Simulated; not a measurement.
# O4Cl2Cd2Bi2, PBE: a self-consistent calculation at fixed positions

Program: an electronic-structure code (development build), plane waves with its own PAW datasets. The cell is strained, with displaced atoms. It was generated, and needn't be a real material.

## Input

Lengths are in Å, energies in eV and positions fractional. Keys for the starting density, mixing and convergence are left out.

```yaml
crystal:
  lattice:
    - [7.497345, 0.068685, -0.070645]
    - [0.037473, 4.02708, 0.064622]
    - [-1.2519, 0.081718, 5.613871]
  atoms:
    - { symbol: O, position: [0.834459, 0.232895, 0.479775] }
    - { symbol: O, position: [0.15238, 0.731426, 0.492546] }
    - { symbol: O, position: [0.413512, 0.232932, 0.564622] }
    - { symbol: O, position: [0.620858, 0.74804, 0.475953] }
    - { symbol: Cl, position: [0.808708, 0.730783, 0.080437] }
    - { symbol: Cl, position: [0.186618, 0.297121, 0.920429] }
    - { symbol: Cd, position: [0.892263, 0.756253, 0.651653] }
    - { symbol: Cd, position: [0.099413, 0.249191, 0.321324] }
    - { symbol: Bi, position: [0.561379, 0.23288, 0.298134] }
    - { symbol: Bi, position: [0.398187, 0.710145, 0.704708] }
kpoints:
  mp_grid: { grid: [3, 5, 3], shift: [0.0, 0.5, 0.0] }
magnetization:
  spin_polarized: false
scf:
  occupations: { method: fermi_dirac }
  lower_state_search: "off"
hamiltonian:
  pseudopotentials: { kind: paw }
  xc: pbe
basis:
  ecutwfc: 420
```

## Result

- Free energy: -45730.4848 eV per cell, -4573.0485 eV per atom (its zero depends on the PAW datasets)
- Energy extrapolated to zero smearing: -45730.4848 eV per cell
- Valence electrons: 108
- k-points at the start of the run: 23
- Spin: not polarised

Electrons near each atom are the smooth valence density's integral over a sphere (radii in Å: O 0.95, Cl 1.28, Cd 1.40, Bi 1.40). The spheres may overlap, only waves up to 11 Å⁻¹ are summed, and the values aren't ionic charges.

| Atom | Electrons |
|---|---|
| O 1 | 5.69 |
| O 2 | 5.74 |
| O 3 | 5.78 |
| O 4 | 5.72 |
| Cl 5 | 6.23 |
| Cl 6 | 6.28 |
| Cd 7 | 18.84 |
| Cd 8 | 18.67 |
| Bi 9 | 12.97 |
| Bi 10 | 13.05 |

Long-wave Fourier components of the smooth valence density, as its integral over the cell times exp(-iG·r), in electrons:

| h k l | d, Å | Re | Im |
|---|---|---|---|
| 1 0 0 | 7.301 | 8.57 | -0.67 |
| 0 0 1 | 5.600 | -36.2 | -1.07 |
| 1 0 -1 | 5.029 | -2.08 | -0.50 |
| 0 1 0 | 4.025 | -2.28 | -0.05 |
| 1 0 1 | 4.023 | -3.02 | -4.37 |
| 2 0 0 | 3.650 | 9.50 | 1.84 |
| 1 1 0 | 3.563 | -14.5 | 5.08 |
| 1 -1 0 | 3.488 | 14.9 | 1.56 |
| 2 0 -1 | 3.436 | 27.5 | 2.16 |
| 0 1 1 | 3.320 | -36.8 | -4.80 |
| 0 1 -1 | 3.219 | 32.4 | 0.51 |
| 1 -1 -1 | 3.161 | -3.20 | 0.37 |
| 1 1 -1 | 3.124 | 5.49 | -6.30 |
| 1 1 1 | 2.901 | -10.1 | -0.13 |

This state isn't known to be the ground state.
